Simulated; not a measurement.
# O6Fe2Ni2, PBE +U: a self-consistent calculation at fixed positions

Program: an electronic-structure code (development build), plane waves with its own PAW datasets. The cell is a known structure type with other elements put in, at an estimated volume. It was generated, and needn't be a real material.

## Input

Lengths are in Å, energies in eV and positions fractional. Keys for the starting density, mixing and convergence are left out.

```yaml
crystal:
  lattice:
    - [2.27132992, -4.35204554, 0.0]
    - [0.0, 2.76872092, -4.05381688]
    - [3.03377213, 4.35204554, 0.0]
  atoms:
    - { symbol: O, position: [0.53, 0.785, 0.67] }
    - { symbol: O, position: [0.215, 0.075, 0.67] }
    - { symbol: O, position: [0.925, 0.47, 0.67] }
    - { symbol: O, position: [0.47, 0.215, 0.33] }
    - { symbol: O, position: [0.785, 0.925, 0.33] }
    - { symbol: O, position: [0.075, 0.53, 0.33] }
    - { symbol: Fe, position: [0.142, 0.858, 0.426] }
    - { symbol: Fe, position: [0.858, 0.142, 0.574] }
    - { symbol: Ni, position: [0.352, 0.648, 0.056] }
    - { symbol: Ni, position: [0.648, 0.352, 0.944] }
kpoints:
  mp_grid: { grid: [5, 5, 4], shift: [0.0, 0.0, 0.5] }
magnetization:
  spin_polarized: true
scf:
  occupations: { method: methfessel_paxton, width: 0.1186 }
hamiltonian:
  pseudopotentials: { kind: paw }
  xc: pbe
  hubbard:
    projectors: atomic
    sites:
      - { species: Fe, l: d, u_eff: 2.36 }
      - { species: Ni, l: d, u_eff: 1.18 }
basis:
  ecutwfc: 420
```

## Result

- Free energy: -24030.9855 eV per cell, -2403.0986 eV per atom (its zero depends on the PAW datasets)
- Energy extrapolated to zero smearing: -24030.9867 eV per cell
- Valence electrons: 104
- k-points at the start of the run: 50 (the crystal's symmetry wasn't imposed)
- Spin: collinear
- Total spin moment of the cell: about 0.0 μB

Electrons near each atom are the smooth valence density's integral over a sphere (radii in Å: O 0.95, Fe 1.40, Ni 1.38). The spheres may overlap, only waves up to 11 Å⁻¹ are summed, and the values aren't ionic charges. The spin moments are the program's own, from other spheres that don't overlap.

| Atom | Electrons | Spin moment, μB |
|---|---|---|
| O 1 | 5.76 | -0.03 |
| O 2 | 5.76 | -0.03 |
| O 3 | 5.76 | -0.03 |
| O 4 | 5.76 | -0.03 |
| O 5 | 5.76 | -0.03 |
| O 6 | 5.76 | -0.03 |
| Fe 7 | 18.46 | 1.25 |
| Fe 8 | 18.46 | 1.25 |
| Ni 9 | 17.23 | -1.40 |
| Ni 10 | 17.23 | -1.40 |

Long-wave Fourier components of the smooth valence density, as its integral over the cell times exp(-iG·r), in electrons:

| h k l | d, Å | Re | Im |
|---|---|---|---|
| 0 0 1 | 4.484 | -9.99 | 0.00 |
| 0 1 0 | 4.054 | -0.59 | 0.00 |
| 1 0 0 | 4.054 | -0.59 | 0.00 |
| 1 -1 -1 | 4.054 | -0.59 | 0.00 |
| 1 0 -1 | 3.594 | -16.9 | 0.00 |
| 0 1 1 | 3.594 | -16.9 | 0.00 |
| 1 -1 0 | 3.594 | -16.9 | 0.00 |
| 0 1 -1 | 2.638 | -38.3 | 0.00 |
| 1 0 1 | 2.638 | -38.3 | 0.00 |
| 1 -1 -2 | 2.638 | -38.3 | 0.00 |
| 1 1 0 | 2.455 | 33.2 | 0.00 |
| 1 -2 -1 | 2.454 | 33.2 | 0.00 |
| 2 -1 -1 | 2.454 | 33.2 | 0.00 |
| 1 -1 1 | 2.274 | -1.79 | 0.00 |

This state isn't known to be the ground state.
